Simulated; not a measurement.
# P7B8, r2SCAN: a self-consistent calculation at fixed positions

Program: an electronic-structure code (development build), plane waves with its own PAW datasets. The cell is a crystal's, with a point defect. It was generated, and needn't be a real material.

## Input

Lengths are in Å, energies in eV and positions fractional. Keys for the starting density, mixing and convergence are left out.

```yaml
crystal:
  lattice:
    - [10.139231, -0.009037, 0.029292]
    - [-0.004976, 5.600526, -0.011497]
    - [-0.510733, -0.011008, 5.532642]
  atoms:
    - { symbol: P, position: [0.40335, 0.274449, 0.848625] }
    - { symbol: P, position: [0.079474, 0.800536, 0.696912] }
    - { symbol: P, position: [0.58691, 0.716504, 0.163256] }
    - { symbol: P, position: [0.917556, 0.204725, 0.367051] }
    - { symbol: B, position: [0.360016, 0.796879, 0.759373] }
    - { symbol: B, position: [0.134587, 0.253648, 0.775522] }
    - { symbol: B, position: [0.637039, 0.196994, 0.276166] }
    - { symbol: B, position: [0.871405, 0.718948, 0.245061] }
    - { symbol: B, position: [0.343103, 0.386851, 0.344136] }
    - { symbol: B, position: [0.131285, 0.891869, 0.138924] }
    - { symbol: B, position: [0.633566, 0.620589, 0.674583] }
    - { symbol: B, position: [0.851548, 0.111267, 0.875531] }
    - { symbol: P, position: [0.591249, 0.106135, 0.759148] }
    - { symbol: P, position: [0.404275, 0.876032, 0.235536] }
    - { symbol: P, position: [0.100218, 0.39843, 0.29483] }
kpoints:
  mp_grid: { grid: [2, 3, 3], shift: [0.0, 0.5, 0.0] }
magnetization:
  spin_polarized: false
scf:
  occupations: { method: fermi_dirac }
  lower_state_search: "off"
hamiltonian:
  pseudopotentials: { kind: paw }
  xc: r2scan
total_charge: 1
basis:
  ecutwfc: 500
```

## Result

- Free energy: -6531.7764 eV per cell, -435.4518 eV per atom (its zero depends on the PAW datasets)
- Energy extrapolated to zero smearing: -6531.6396 eV per cell
- Valence electrons: 58
- k-points at the start of the run: 10
- Spin: not polarised

Electrons near each atom are the smooth valence density's integral over a sphere (radii in Å: P 1.39, B 1.15). The spheres may overlap, only waves up to 11 Å⁻¹ are summed, and the values aren't ionic charges.

| Atom | Electrons |
|---|---|
| P 1 | 4.11 |
| P 2 | 3.81 |
| P 3 | 4.20 |
| P 4 | 4.08 |
| B 5 | 1.90 |
| B 6 | 1.90 |
| B 7 | 1.88 |
| B 8 | 1.84 |
| B 9 | 1.90 |
| B 10 | 1.90 |
| B 11 | 1.84 |
| B 12 | 1.84 |
| P 13 | 4.12 |
| P 14 | 4.21 |
| P 15 | 4.14 |

Long-wave Fourier components of the smooth valence density, as its integral over the cell times exp(-iG·r), in electrons:

| h k l | d, Å | Re | Im |
|---|---|---|---|
| 1 0 0 | 10.099 | -3.23 | -3.13 |
| 0 1 0 | 5.601 | 4.38 | -1.90 |
| 0 0 1 | 5.534 | 0.84 | -2.88 |
| 2 0 0 | 5.050 | 7.07 | -3.19 |
| 1 0 -1 | 5.046 | -5.03 | 1.95 |
| 1 -1 0 | 4.902 | -1.46 | 3.51 |
| 1 1 0 | 4.893 | -0.11 | -0.38 |
| 1 0 1 | 4.681 | -2.24 | -2.60 |
| 0 1 -1 | 3.945 | 0.69 | -1.32 |
| 0 1 1 | 3.928 | 4.33 | 4.09 |
| 2 0 -1 | 3.907 | -2.75 | 0.92 |
| 2 -1 0 | 3.754 | -0.67 | 0.96 |
| 1 1 -1 | 3.754 | 4.34 | -2.29 |
| 2 1 0 | 3.746 | 3.10 | 1.84 |

This state isn't known to be the ground state.
